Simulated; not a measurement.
# Pd4Al2Ca4, PBE: a self-consistent calculation at fixed positions

Program: an electronic-structure code (development build), plane waves with its own PAW datasets. The cell is disordered. It was generated, and needn't be a real material.

## Input

Lengths are in Å, energies in eV and positions fractional. Keys for the starting density, mixing and convergence are left out.

```yaml
crystal:
  lattice:
    - [5.199426, -0.638933, 1.20654]
    - [0.545984, 6.147185, -0.984478]
    - [-0.786494, -0.346542, 6.707768]
  atoms:
    - { symbol: Pd, position: [0.034989, 0.352473, 0.858882] }
    - { symbol: Pd, position: [0.549459, 0.772851, 0.034276] }
    - { symbol: Pd, position: [0.370797, 0.026911, 0.389325] }
    - { symbol: Pd, position: [0.027393, 0.293206, 0.329231] }
    - { symbol: Al, position: [0.265102, 0.629211, 0.527637] }
    - { symbol: Al, position: [0.544412, 0.929555, 0.697242] }
    - { symbol: Ca, position: [0.880895, 0.780353, 0.353481] }
    - { symbol: Ca, position: [0.560447, 0.379399, 0.699343] }
    - { symbol: Ca, position: [0.572798, 0.356703, 0.15715] }
    - { symbol: Ca, position: [0.075023, 0.866771, 0.909859] }
kpoints:
  mp_grid: { grid: [4, 3, 3], shift: [0.5, 0.5, 0.5] }
magnetization:
  spin_polarized: false
scf:
  occupations: { method: fermi_dirac }
  lower_state_search: "off"
hamiltonian:
  pseudopotentials: { kind: paw }
  xc: pbe
basis:
  ecutwfc: 420
```

## Result

- Free energy: -36235.9356 eV per cell, -3623.5936 eV per atom (its zero depends on the PAW datasets)
- Energy extrapolated to zero smearing: -36235.8476 eV per cell
- Valence electrons: 118
- k-points at the start of the run: 18
- Spin: not polarised

Electrons near each atom are the smooth valence density's integral over a sphere (radii in Å: Pd 1.40, Al 1.40, Ca 1.40). The spheres may overlap, only waves up to 11 Å⁻¹ are summed, and the values aren't ionic charges.

| Atom | Electrons |
|---|---|
| Pd 1 | 17.11 |
| Pd 2 | 17.29 |
| Pd 3 | 17.30 |
| Pd 4 | 17.20 |
| Al 5 | 2.17 |
| Al 6 | 2.19 |
| Ca 7 | 8.56 |
| Ca 8 | 8.61 |
| Ca 9 | 8.54 |
| Ca 10 | 8.55 |

Long-wave Fourier components of the smooth valence density, as its integral over the cell times exp(-iG·r), in electrons:

| h k l | d, Å | Re | Im |
|---|---|---|---|
| 0 0 1 | 6.566 | 7.17 | -14.4 |
| 0 1 0 | 6.095 | 0.51 | -10.7 |
| 1 0 0 | 5.334 | 1.46 | -5.68 |
| 0 1 -1 | 5.027 | -10.2 | 25.3 |
| 1 0 1 | 4.369 | -2.21 | 12.9 |
| 1 -1 0 | 4.104 | -2.76 | 7.11 |
| 0 1 1 | 4.060 | -9.29 | 1.10 |
| 1 0 -1 | 3.944 | -2.37 | 2.86 |
| 1 1 0 | 3.929 | -18.8 | -28.3 |
| 1 -1 1 | 3.890 | 2.01 | 16.1 |
| 1 1 -1 | 3.463 | 14.6 | -17.3 |
| 1 1 1 | 3.287 | -1.31 | 4.87 |
| 0 0 2 | 3.283 | -1.83 | 31.1 |
| 0 1 -2 | 3.184 | 1.82 | 13.1 |

This state isn't known to be the ground state.
